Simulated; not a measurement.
# Er2TeSe2, a composed functional +U: a self-consistent calculation at fixed positions

Program: an electronic-structure code (development build), plane waves with its own PAW datasets. The cell is a known structure type with other elements put in, at an estimated volume. It was generated, and needn't be a real material.

## Input

Lengths are in Å, energies in eV and positions fractional. Keys for the starting density, mixing and convergence are left out.

```yaml
crystal:
  lattice:
    - [0.0, 4.410321, 0.0]
    - [4.410321, 0.0, 0.0]
    - [2.20516, 2.20516, -7.009931]
  atoms:
    - { symbol: Er, position: [0.344, 0.344, 0.312] }
    - { symbol: Er, position: [0.656, 0.656, 0.688] }
    - { symbol: Te, position: [0.0, 0.0, 0.0] }
    - { symbol: Se, position: [0.25, 0.75, 0.5] }
    - { symbol: Se, position: [0.75, 0.25, 0.5] }
kpoints:
  mp_grid: { grid: [4, 4, 3], shift: [0.5, 0.5, 0.0] }
magnetization:
  spin_polarized: false
scf:
  occupations: { method: fermi_dirac, width: 0.0163 }
hamiltonian:
  pseudopotentials: { kind: paw }
  xc:
    exchange: { pbe: { weight: 1.0, kappa: 0.493, mu: 0.196 } }
    correlation: pbe
  hubbard:
    projectors: all-electron-ortho-atomic
    sites: [{ species: Te, l: p, u_eff: 7.36 }]
basis:
  ecutwfc: 420
```

## Result

- Free energy: -41943.1098 eV per cell, -8388.6220 eV per atom (its zero depends on the PAW datasets)
- Energy extrapolated to zero smearing: -41943.0915 eV per cell
- Valence electrons: 92
- k-points at the start of the run: 16
- Spin: not polarised

Electrons near each atom are the smooth valence density's integral over a sphere (radii in Å: Er 1.40, Te 1.40, Se 1.40). The spheres may overlap, only waves up to 11 Å⁻¹ are summed, and the values aren't ionic charges.

| Atom | Electrons |
|---|---|
| Er 1 | 20.21 |
| Er 2 | 20.21 |
| Te 3 | 14.18 |
| Se 4 | 15.44 |
| Se 5 | 15.44 |

Eigenvalues of the Hubbard occupation matrices (for one spin):

- Te 3 5p: 0.82 0.82 0.83

Long-wave Fourier components of the smooth valence density, as its integral over the cell times exp(-iG·r), in electrons:

| h k l | d, Å | Re | Im |
|---|---|---|---|
| 0 0 1 | 7.010 | -30.2 | 0.00 |
| 0 1 0 | 4.207 | -6.96 | 0.00 |
| 1 0 0 | 4.207 | -6.96 | 0.00 |
| 0 1 1 | 4.207 | -6.96 | 0.00 |
| 1 0 1 | 4.207 | -6.96 | 0.00 |
| 0 0 2 | 3.505 | 12.2 | 0.00 |
| 0 1 2 | 3.208 | 39.8 | 0.00 |
| 0 1 -1 | 3.208 | 39.8 | 0.00 |
| 1 0 2 | 3.208 | 39.8 | 0.00 |
| 1 0 -1 | 3.208 | 39.8 | 0.00 |
| 1 -1 0 | 3.119 | 17.0 | 0.00 |
| 1 1 1 | 3.119 | 17.0 | 0.00 |
| 1 1 0 | 2.849 | 19.3 | 0.00 |
| 1 1 2 | 2.849 | 19.3 | 0.00 |

This state isn't known to be the ground state.
